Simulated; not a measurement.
# Os4Te8, PBE: a self-consistent calculation at fixed positions

Program: an electronic-structure code (development build), plane waves with its own PAW datasets. The cell is strained, with displaced atoms. It was generated, and needn't be a real material.

## Input

Lengths are in Å, energies in eV and positions fractional. Keys for the starting density, mixing and convergence are left out.

```yaml
crystal:
  lattice:
    - [6.393236, -0.038169, -0.008909]
    - [-0.038169, 6.397652, 0.012411]
    - [-0.008909, 0.012411, 6.330754]
  atoms:
    - { symbol: Os, position: [0.98075, 0.009103, 0.973676] }
    - { symbol: Os, position: [0.475455, 0.987551, 0.497264] }
    - { symbol: Os, position: [0.518813, 0.47309, 0.953525] }
    - { symbol: Os, position: [0.966112, 0.492389, 0.540357] }
    - { symbol: Te, position: [0.402533, 0.328706, 0.335772] }
    - { symbol: Te, position: [0.124156, 0.592844, 0.913529] }
    - { symbol: Te, position: [0.876214, 0.099555, 0.607703] }
    - { symbol: Te, position: [0.575991, 0.844461, 0.072111] }
    - { symbol: Te, position: [0.616803, 0.64888, 0.594647] }
    - { symbol: Te, position: [0.8636, 0.375281, 0.086197] }
    - { symbol: Te, position: [0.108778, 0.918215, 0.378113] }
    - { symbol: Te, position: [0.402176, 0.134093, 0.877631] }
kpoints:
  mp_grid: { grid: [3, 3, 3], shift: [0.5, 0.5, 0.0] }
magnetization:
  spin_polarized: false
scf:
  occupations: { method: fermi_dirac }
  lower_state_search: "off"
hamiltonian:
  pseudopotentials: { kind: paw }
  xc: pbe
basis:
  ecutwfc: 420
```

## Result

- Free energy: -101369.8282 eV per cell, -8447.4857 eV per atom (its zero depends on the PAW datasets)
- Energy extrapolated to zero smearing: -101369.8111 eV per cell
- Valence electrons: 192
- k-points at the start of the run: 14
- Spin: not polarised

Electrons near each atom are the smooth valence density's integral over a sphere (radii in Å: Os 1.40, Te 1.40). The spheres may overlap, only waves up to 11 Å⁻¹ are summed, and the values aren't ionic charges.

| Atom | Electrons |
|---|---|
| Os 1 | 14.94 |
| Os 2 | 15.27 |
| Os 3 | 15.48 |
| Os 4 | 14.84 |
| Te 5 | 14.30 |
| Te 6 | 14.40 |
| Te 7 | 14.55 |
| Te 8 | 14.36 |
| Te 9 | 14.44 |
| Te 10 | 14.51 |
| Te 11 | 14.45 |
| Te 12 | 14.55 |

Long-wave Fourier components of the smooth valence density, as its integral over the cell times exp(-iG·r), in electrons:

| h k l | d, Å | Re | Im |
|---|---|---|---|
| 0 1 0 | 6.397 | 4.20 | -6.13 |
| 1 0 0 | 6.393 | -5.81 | 5.57 |
| 0 0 1 | 6.331 | 6.33 | 8.19 |
| 1 -1 0 | 4.549 | 1.95 | -5.23 |
| 0 1 1 | 4.509 | -12.8 | -6.76 |
| 1 0 -1 | 4.505 | 3.49 | -3.77 |
| 1 1 0 | 4.495 | -2.02 | -8.16 |
| 1 0 1 | 4.492 | -8.82 | 0.83 |
| 0 1 -1 | 4.491 | -8.01 | -0.35 |
| 1 -1 -1 | 3.703 | 10.8 | 6.38 |
| 1 -1 1 | 3.686 | -3.97 | 2.29 |
| 1 1 1 | 3.667 | 8.28 | 4.35 |
| 1 1 -1 | 3.664 | 11.4 | 9.20 |
| 0 2 0 | 3.199 | 37.2 | 2.69 |

This state isn't known to be the ground state.
